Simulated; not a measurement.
# TaNi, a composed functional: a self-consistent calculation at fixed positions

Program: an electronic-structure code (development build), plane waves with its own PAW datasets. The cell is a known structure type with other elements put in, at an estimated volume. It was generated, and needn't be a real material.

## Input

Lengths are in Å, energies in eV and positions fractional. Keys for the starting density, mixing and convergence are left out.

```yaml
crystal:
  lattice:
    - [2.959181, 0.0, 0.0]
    - [0.0, 2.959181, 0.0]
    - [0.0, 0.0, 3.302132]
  atoms:
    - { symbol: Ta, position: [0.5, 0.5, 0.5] }
    - { symbol: Ni, position: [0.0, 0.0, 0.0] }
kpoints:
  mp_grid: { grid: [4, 4, 4], shift: [0, 0, 0] }
magnetization:
  spin_polarized: false
scf:
  occupations: { method: fermi_dirac, width: 0.0199 }
hamiltonian:
  pseudopotentials: { kind: paw }
  xc: { exchange: pbe, correlation: pbe, exx: { coeff: 0.284 } }
basis:
  ecutwfc: 420
```

## Result

The hybrid ran on the mesh above. Its free energy and density were then corrected to a 6×6×5 mesh, by adding the change that a PBE run showed between the two meshes.

- Free energy: -15767.5494 eV per cell, -7883.7747 eV per atom (its zero depends on the PAW datasets)
- Valence electrons: 31
- k-points at the start of the run: 18
- Spin: not polarised

Electrons near each atom are the smooth valence density's integral over a sphere (radii in Å: Ta 1.40, Ni 1.38). The spheres may overlap, only waves up to 11 Å⁻¹ are summed, and the values aren't ionic charges.

| Atom | Electrons |
|---|---|
| Ta 1 | 11.23 |
| Ni 2 | 18.10 |

Long-wave Fourier components of the smooth valence density, as the integral over the cell of the density times exp(-iG·r), in electrons:

| h k l | d, Å | Re | Im |
|---|---|---|---|
| 0 0 1 | 3.302 | 7.02 | 0.00 |
| 0 1 0 | 2.959 | 7.27 | 0.00 |
| 1 0 0 | 2.959 | 7.27 | 0.00 |
| 0 1 1 | 2.204 | 15.4 | 0.00 |
| 0 1 -1 | 2.204 | 15.4 | 0.00 |
| 1 0 1 | 2.204 | 15.4 | 0.00 |
| 1 0 -1 | 2.204 | 15.4 | 0.00 |
| 1 1 0 | 2.092 | 14.5 | 0.00 |
| 1 -1 0 | 2.092 | 14.5 | 0.00 |
| 1 1 1 | 1.768 | 6.77 | 0.00 |
| 1 1 -1 | 1.768 | 6.77 | 0.00 |
| 1 -1 1 | 1.768 | 6.77 | 0.00 |
| 1 -1 -1 | 1.768 | 6.77 | 0.00 |
| 0 0 2 | 1.651 | 11.0 | 0.00 |

This state isn't known to be the ground state. Spin polarisation was switched off, and a magnetic state may lie much lower.
